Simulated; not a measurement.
# Hf2Co4, PBE: a self-consistent calculation at fixed positions

Program: an electronic-structure code (development build), plane waves with its own PAW datasets. The cell is strained, with displaced atoms. It was generated, and needn't be a real material.

## Input

Lengths are in Å, energies in eV and positions fractional. Keys for the starting density, mixing and convergence are left out.

```yaml
crystal:
  lattice:
    - [-0.016182, 3.297016, 3.351056]
    - [3.306942, 0.012811, 3.322063]
    - [3.328841, 3.289922, -0.009087]
  atoms:
    - { symbol: Hf, position: [0.991008, 0.010392, 0.966926] }
    - { symbol: Hf, position: [0.21734, 0.207252, 0.283967] }
    - { symbol: Co, position: [0.611775, 0.597411, 0.683234], spin: 3, spin_axis: [0.71125, 0.70294, -0.00194] }
    - { symbol: Co, position: [0.125246, 0.638909, 0.635367], spin: -3, spin_axis: [0.71125, 0.70294, -0.00194] }
    - { symbol: Co, position: [0.604099, 0.606134, 0.175448], spin: 3, spin_axis: [0.71125, 0.70294, -0.00194] }
    - { symbol: Co, position: [0.6109, 0.143436, 0.636915], spin: -3, spin_axis: [0.71125, 0.70294, -0.00194] }
kpoints:
  mp_grid: { grid: [5, 5, 5], shift: [0.0, 0.0, 0.5] }
magnetization:
  noncollinear: true
  spin_orbit: false
scf:
  occupations: { method: fermi_dirac, width: 0.04 }
hamiltonian:
  pseudopotentials: { kind: paw }
  xc: pbe
basis:
  ecutwfc: 420
```

## Result

- Free energy: -51947.8789 eV per cell, -8657.9798 eV per atom (its zero depends on the PAW datasets)
- Energy extrapolated to zero smearing: -51947.8595 eV per cell
- Valence electrons: 120
- k-points at the start of the run: 63
- Spin: spinor wavefunctions, with every site's spin moment under 0.01 μB

Electrons near each atom are the smooth valence density's integral over a sphere (radii in Å: Hf 1.40, Co 1.39). The spheres may overlap, only waves up to 11 Å⁻¹ are summed, and the values aren't ionic charges.

| Atom | Electrons |
|---|---|
| Hf 1 | 24.47 |
| Hf 2 | 24.47 |
| Co 3 | 17.44 |
| Co 4 | 17.52 |
| Co 5 | 17.48 |
| Co 6 | 17.56 |

Long-wave Fourier components of the smooth valence density, as its integral over the cell times exp(-iG·r), in electrons:

| h k l | d, Å | Re | Im |
|---|---|---|---|
| 1 0 0 | 3.851 | 1.35 | -1.77 |
| 0 0 1 | 3.840 | -2.47 | 6.13 |
| 1 1 1 | 3.826 | -7.44 | 5.70 |
| 0 1 0 | 3.807 | 2.42 | -4.05 |
| 1 1 0 | 3.341 | 10.3 | -7.90 |
| 0 1 1 | 3.326 | 0.41 | 1.52 |
| 1 0 1 | 3.287 | -0.85 | 5.27 |
| 1 0 -1 | 2.371 | 27.3 | 4.77 |
| 2 1 1 | 2.350 | 26.8 | 12.6 |
| 1 2 1 | 2.344 | 26.5 | 8.74 |
| 1 1 2 | 2.340 | 28.9 | 11.1 |
| 0 1 -1 | 2.336 | 25.8 | 3.94 |
| 1 -1 0 | 2.336 | 28.6 | -3.15 |
| 2 1 0 | 2.020 | 13.5 | 26.6 |

This state isn't known to be the ground state.
